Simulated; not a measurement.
# Si6Zr2, PBE: a self-consistent calculation at fixed positions

Program: an electronic-structure code (development build), plane waves with its own PAW datasets. The cell is a known structure type with other elements put in, at an estimated volume. It was generated, and needn't be a real material.

## Input

Lengths are in Å, energies in eV and positions fractional. Keys for the starting density, mixing and convergence are left out.

```yaml
crystal:
  lattice:
    - [0.0, 4.074864, 0.0]
    - [4.074864, 0.0, 0.0]
    - [2.037432, 2.037432, -8.78946]
  atoms:
    - { symbol: Si, position: [0.5, 0.0, 0.0] }
    - { symbol: Si, position: [0.0, 0.5, 0.0] }
    - { symbol: Si, position: [0.75, 0.25, 0.5] }
    - { symbol: Si, position: [0.25, 0.75, 0.5] }
    - { symbol: Si, position: [0.3751, 0.3751, 0.2498] }
    - { symbol: Si, position: [0.6249, 0.6249, 0.7502] }
    - { symbol: Zr, position: [0.1191, 0.1191, 0.7618] }
    - { symbol: Zr, position: [0.8809, 0.8809, 0.2382] }
kpoints:
  mp_grid: { grid: [5, 5, 2], shift: [0.0, 0.0, 0.0] }
magnetization:
  spin_polarized: false
scf:
  occupations: { method: fermi_dirac }
  lower_state_search: "off"
hamiltonian:
  pseudopotentials: { kind: paw }
  xc: pbe
basis:
  ecutwfc: 420
```

## Result

- Free energy: -12183.0078 eV per cell, -1522.8760 eV per atom (its zero depends on the PAW datasets)
- Energy extrapolated to zero smearing: -12182.9160 eV per cell
- Valence electrons: 48
- k-points at the start of the run: 18
- Spin: not polarised

Electrons near each atom are the smooth valence density's integral over a sphere (radii in Å: Si 1.40, Zr 1.40). The spheres may overlap, only waves up to 11 Å⁻¹ are summed, and the values aren't ionic charges.

| Atom | Electrons |
|---|---|
| Si 1 | 3.18 |
| Si 2 | 3.18 |
| Si 3 | 3.07 |
| Si 4 | 3.07 |
| Si 5 | 3.18 |
| Si 6 | 3.18 |
| Zr 7 | 10.00 |
| Zr 8 | 10.00 |

Long-wave Fourier components of the smooth valence density, as its integral over the cell times exp(-iG·r), in electrons:

| h k l | d, Å | Re | Im |
|---|---|---|---|
| 0 0 1 | 8.790 | 1.62 | 0.00 |
| 0 0 2 | 4.395 | -12.1 | 0.00 |
| 0 1 0 | 3.970 | 8.61 | 0.00 |
| 0 1 1 | 3.970 | 8.63 | 0.00 |
| 1 0 0 | 3.970 | 8.61 | 0.00 |
| 1 0 1 | 3.970 | 8.63 | 0.00 |
| 0 1 2 | 3.345 | -6.29 | 0.00 |
| 0 1 -1 | 3.345 | -6.29 | 0.00 |
| 1 0 2 | 3.345 | -6.29 | 0.00 |
| 1 0 -1 | 3.345 | -6.29 | 0.00 |
| 0 0 3 | 2.930 | -2.57 | 0.00 |
| 1 1 1 | 2.881 | 9.29 | 0.00 |
| 1 -1 0 | 2.881 | 9.28 | 0.00 |
| 1 1 0 | 2.738 | 0.76 | 0.00 |

This state isn't known to be the ground state.
